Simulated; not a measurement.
# S4GaInCd, B3LYP: a self-consistent calculation at fixed positions

Program: an electronic-structure code (development build), plane waves with its own PAW datasets. The cell is strained, with displaced atoms. It was generated, and needn't be a real material.

## Input

Lengths are in Å, energies in eV and positions fractional. Keys for the starting density, mixing and convergence are left out.

```yaml
crystal:
  lattice:
    - [3.908955, -0.072244, -0.128093]
    - [-2.017043, 3.554501, -0.009719]
    - [-0.416343, -0.276852, 12.396316]
  atoms:
    - { symbol: S, position: [0.970848, 0.984576, 0.328814] }
    - { symbol: S, position: [0.309773, 0.648341, 0.066215] }
    - { symbol: Ga, position: [0.352099, 0.683248, 0.293403] }
    - { symbol: In, position: [0.377143, 0.722818, 0.812886] }
    - { symbol: Cd, position: [0.057693, 0.02354, 0.536182] }
    - { symbol: S, position: [0.674825, 0.330878, 0.905752] }
    - { symbol: S, position: [0.324868, 0.587897, 0.626595] }
kpoints:
  mp_grid: { grid: [3, 3, 1], shift: [0, 0, 0] }
magnetization:
  spin_polarized: false
scf:
  occupations: { method: cold, width: 0.0102 }
hamiltonian:
  pseudopotentials: { kind: paw }
  xc: b3lyp
basis:
  ecutwfc: 420
```

## Result

The hybrid ran on the mesh above. Its free energy and density were then corrected to a 5×5×2 mesh, by adding the change that a BLYP run showed between the two meshes.

- Free energy: -21298.6548 eV per cell, -3042.6650 eV per atom (its zero depends on the PAW datasets)
- Valence electrons: 70
- k-points at the start of the run: 5
- Spin: not polarised

Electrons near each atom are the smooth valence density's integral over a sphere (radii in Å: S 1.32, Ga 1.40, In 1.40, Cd 1.40). The spheres may overlap, only waves up to 11 Å⁻¹ are summed, and the values aren't ionic charges.

| Atom | Electrons |
|---|---|
| S 1 | 5.52 |
| S 2 | 4.96 |
| Ga 3 | 12.10 |
| In 4 | 11.54 |
| Cd 5 | 18.84 |
| S 6 | 5.24 |
| S 7 | 5.56 |

Long-wave Fourier components of the smooth valence density, as its integral over the cell times exp(-iG·r), in electrons:

| h k l | d, Å | Re | Im |
|---|---|---|---|
| 0 0 1 | 12.367 | -14.1 | 3.62 |
| 0 0 2 | 6.183 | 0.83 | 5.89 |
| 0 0 3 | 4.122 | -6.34 | 16.5 |
| 0 1 0 | 3.514 | 6.06 | 16.9 |
| 1 -1 0 | 3.467 | 4.29 | 15.9 |
| 0 1 -1 | 3.421 | -19.1 | 0.70 |
| 1 -1 -1 | 3.372 | -21.5 | 1.12 |
| 1 0 0 | 3.356 | 1.00 | -20.8 |
| 0 1 1 | 3.341 | -12.7 | 2.28 |
| 1 -1 1 | 3.306 | -15.2 | 1.39 |
| 1 0 -1 | 3.306 | -15.2 | 7.13 |
| 1 0 1 | 3.176 | -17.1 | 5.20 |
| 0 1 -2 | 3.116 | 19.0 | -9.88 |
| 0 0 4 | 3.092 | 6.14 | -30.1 |

This state isn't known to be the ground state.
